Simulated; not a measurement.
# Pt3In, PBE: a self-consistent calculation at fixed positions

Program: an electronic-structure code (development build), plane waves with its own PAW datasets. The cell is strained, with displaced atoms. It was generated, and needn't be a real material.

## Input

Lengths are in Å, energies in eV and positions fractional. Keys for the starting density, mixing and convergence are left out.

```yaml
crystal:
  lattice:
    - [4.016345, -0.026234, 0.006404]
    - [-0.026234, 4.039924, 0.012499]
    - [0.006404, 0.012499, 4.01922]
  atoms:
    - { symbol: Pt, position: [0.50415, 0.559244, 0.997809] }
    - { symbol: Pt, position: [0.976817, 0.48617, 0.49672] }
    - { symbol: Pt, position: [0.496493, 0.006832, 0.482308] }
    - { symbol: In, position: [0.04907, 0.98932, 0.982277] }
kpoints:
  mp_grid: { grid: [5, 5, 5], shift: [0.0, 0.0, 0.0] }
magnetization:
  spin_polarized: false
scf:
  occupations: { method: fermi_dirac }
  lower_state_search: "off"
hamiltonian:
  pseudopotentials: { kind: paw }
  xc: pbe
basis:
  ecutwfc: 420
```

## Result

- Free energy: -43167.8482 eV per cell, -10791.9621 eV per atom (its zero depends on the PAW datasets)
- Energy extrapolated to zero smearing: -43167.7989 eV per cell
- Valence electrons: 67
- k-points at the start of the run: 63
- Spin: not polarised

Electrons near each atom are the smooth valence density's integral over a sphere (radii in Å: Pt 1.40, In 1.40). The spheres may overlap, only waves up to 11 Å⁻¹ are summed, and the values aren't ionic charges.

| Atom | Electrons |
|---|---|
| Pt 1 | 17.09 |
| Pt 2 | 17.01 |
| Pt 3 | 17.07 |
| In 4 | 11.74 |

Long-wave Fourier components of the smooth valence density, as its integral over the cell times exp(-iG·r), in electrons:

| h k l | d, Å | Re | Im |
|---|---|---|---|
| 0 1 0 | 4.040 | -3.19 | 3.79 |
| 0 0 1 | 4.019 | -4.10 | -0.54 |
| 1 0 0 | 4.016 | -4.69 | -0.84 |
| 1 -1 0 | 2.867 | -4.25 | -0.41 |
| 0 1 1 | 2.858 | -2.63 | 5.35 |
| 1 0 1 | 2.845 | -3.22 | -1.62 |
| 0 1 -1 | 2.840 | -2.27 | 5.85 |
| 1 0 -1 | 2.836 | -3.69 | -4.72 |
| 1 1 0 | 2.830 | -3.84 | -7.87 |
| 1 -1 -1 | 2.336 | 29.0 | -0.12 |
| 1 -1 1 | 2.332 | 29.2 | 3.41 |
| 1 1 1 | 2.321 | 29.0 | -1.03 |
| 1 1 -1 | 2.307 | 28.4 | -4.54 |
| 0 2 0 | 2.020 | 22.4 | -3.18 |

This state isn't known to be the ground state.
